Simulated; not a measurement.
# Ni2TiGa, PBE: a self-consistent calculation at fixed positions

Program: an electronic-structure code (development build), plane waves with its own PAW datasets. The cell is strained, with displaced atoms. It was generated, and needn't be a real material.

## Input

Lengths are in Å, energies in eV and positions fractional. Keys for the starting density, mixing and convergence are left out.

```yaml
crystal:
  lattice:
    - [0.09419, 3.083831, 2.988593]
    - [3.056465, 0.09635, 2.986432]
    - [3.029354, 3.054559, 0.123461]
  atoms:
    - { symbol: Ni, position: [0.296212, 0.22063, 0.254824], spin: 2, spin_axis: [0.98264, 0.09725, 0.15801] }
    - { symbol: Ni, position: [0.740859, 0.728324, 0.762395], spin: 2, spin_axis: [-0.29332, 0.92936, 0.22415] }
    - { symbol: Ti, position: [0.485816, 0.511757, 0.499021], spin: 1, spin_axis: [0.04883, 0.74877, 0.66103] }
    - { symbol: Ga, position: [0.009728, 0.997118, 0.01165] }
kpoints:
  mp_grid: { grid: [5, 5, 5], shift: [0.5, 0.0, 0.5] }
magnetization:
  noncollinear: true
  spin_orbit: false
scf:
  occupations: { method: fermi_dirac }
hamiltonian:
  pseudopotentials: { kind: paw }
  xc: pbe
basis:
  ecutwfc: 420
```

## Result

- Free energy: -17964.1740 eV per cell, -4491.0435 eV per atom (its zero depends on the PAW datasets)
- Energy extrapolated to zero smearing: -17964.1271 eV per cell
- Valence electrons: 61
- k-points at the start of the run: 125
- Spin: spinor wavefunctions, with every site's spin moment under 0.01 μB

Electrons near each atom are the smooth valence density's integral over a sphere (radii in Å: Ni 1.38, Ti 1.40, Ga 1.40). The spheres may overlap, only waves up to 11 Å⁻¹ are summed, and the values aren't ionic charges.

| Atom | Electrons |
|---|---|
| Ni 1 | 17.86 |
| Ni 2 | 17.85 |
| Ti 3 | 11.05 |
| Ga 4 | 12.39 |

Long-wave Fourier components of the smooth valence density, as the integral over the cell of the density times exp(-iG·r), in electrons:

| h k l | d, Å | Re | Im |
|---|---|---|---|
| 1 1 1 | 3.562 | 5.31 | -1.37 |
| 1 0 0 | 3.415 | -3.26 | -0.74 |
| 0 1 0 | 3.413 | 2.43 | 0.89 |
| 0 0 1 | 3.369 | 2.39 | -0.80 |
| 1 0 1 | 3.018 | -10.3 | 4.10 |
| 0 1 1 | 2.993 | -10.7 | -3.91 |
| 1 1 0 | 2.922 | -10.5 | -1.45 |
| 1 1 2 | 2.148 | 34.3 | -2.65 |
| 2 1 1 | 2.144 | 33.3 | -3.38 |
| 1 2 1 | 2.134 | 34.1 | 2.30 |
| 1 -1 0 | 2.103 | 32.7 | -5.58 |
| 0 1 -1 | 2.057 | 32.8 | 4.81 |
| 1 0 -1 | 2.050 | 32.8 | -0.81 |
| 2 1 2 | 1.853 | -3.24 | -1.17 |

This state isn't known to be the ground state.
